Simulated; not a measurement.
# NdPd3, a composed functional: a self-consistent calculation at fixed positions

Program: an electronic-structure code (development build), plane waves with its own PAW datasets. The cell matches entry 1539751 of the Crystallography Open Database, at 1.003 times its volume per atom.

## Input

Lengths are in Å, energies in eV and positions fractional. Keys for the starting density, mixing and convergence are left out.

```yaml
crystal:
  lattice:
    - [4.12882774, 0.0, 0.0]
    - [0.0, 4.12882774, 0.0]
    - [0.0, 0.0, 4.12882774]
  atoms:
    - { symbol: Nd, position: [0.0, 0.0, 0.0] }
    - { symbol: Pd, position: [0.0, 0.5, 0.5] }
    - { symbol: Pd, position: [0.5, 0.0, 0.5] }
    - { symbol: Pd, position: [0.5, 0.5, 0.0] }
kpoints:
  mp_grid: { grid: [4, 4, 4], shift: [0.0, 0.0, 0.0] }
magnetization:
  spin_polarized: true
scf:
  occupations: { method: fermi_dirac, width: 0.0213 }
hamiltonian:
  pseudopotentials: { kind: paw }
  xc:
    exchange: { pbe: { weight: 1.0, kappa: 0.539, mu: 0.1605 } }
    correlation: pbe
basis:
  ecutwfc: 420
```

## Result

- Free energy: -28034.2794 eV per cell, -7008.5698 eV per atom (its zero depends on the PAW datasets)
- Energy extrapolated to zero smearing: -28034.2784 eV per cell
- Valence electrons: 68
- k-points at the start of the run: 36 (the crystal's symmetry wasn't imposed)
- Spin: collinear
- Total spin moment of the cell: about 3.1 μB

Electrons near each atom are the smooth valence density's integral over a sphere (radii in Å: Nd 1.40, Pd 1.40). The spheres may overlap, only waves up to 11 Å⁻¹ are summed, and the values aren't ionic charges. The spin moments are the program's own, from other spheres that don't overlap.

| Atom | Electrons | Spin moment, μB |
|---|---|---|
| Nd 1 | 11.72 | 3.01 |
| Pd 2 | 17.32 | -0.03 |
| Pd 3 | 17.32 | -0.03 |
| Pd 4 | 17.32 | -0.03 |

Long-wave Fourier components of the smooth valence density, as its integral over the cell times exp(-iG·r), in electrons:

| h k l | d, Å | Re | Im |
|---|---|---|---|
| 0 0 1 | 4.129 | -5.14 | 0.00 |
| 0 1 0 | 4.129 | -5.14 | 0.00 |
| 1 0 0 | 4.129 | -5.14 | 0.00 |
| 0 1 1 | 2.920 | -5.06 | 0.00 |
| 0 1 -1 | 2.920 | -5.06 | 0.00 |
| 1 0 1 | 2.920 | -5.06 | 0.00 |
| 1 0 -1 | 2.920 | -5.06 | 0.00 |
| 1 1 0 | 2.920 | -5.06 | 0.00 |
| 1 -1 0 | 2.920 | -5.06 | 0.00 |
| 1 1 1 | 2.384 | 32.5 | 0.00 |
| 1 1 -1 | 2.384 | 32.5 | 0.00 |
| 1 -1 1 | 2.384 | 32.5 | 0.00 |
| 1 -1 -1 | 2.384 | 32.5 | 0.00 |
| 0 0 2 | 2.064 | 26.6 | 0.00 |

This state isn't known to be the ground state. An open f shell has many self-consistent states, and a run often ends in a higher one.
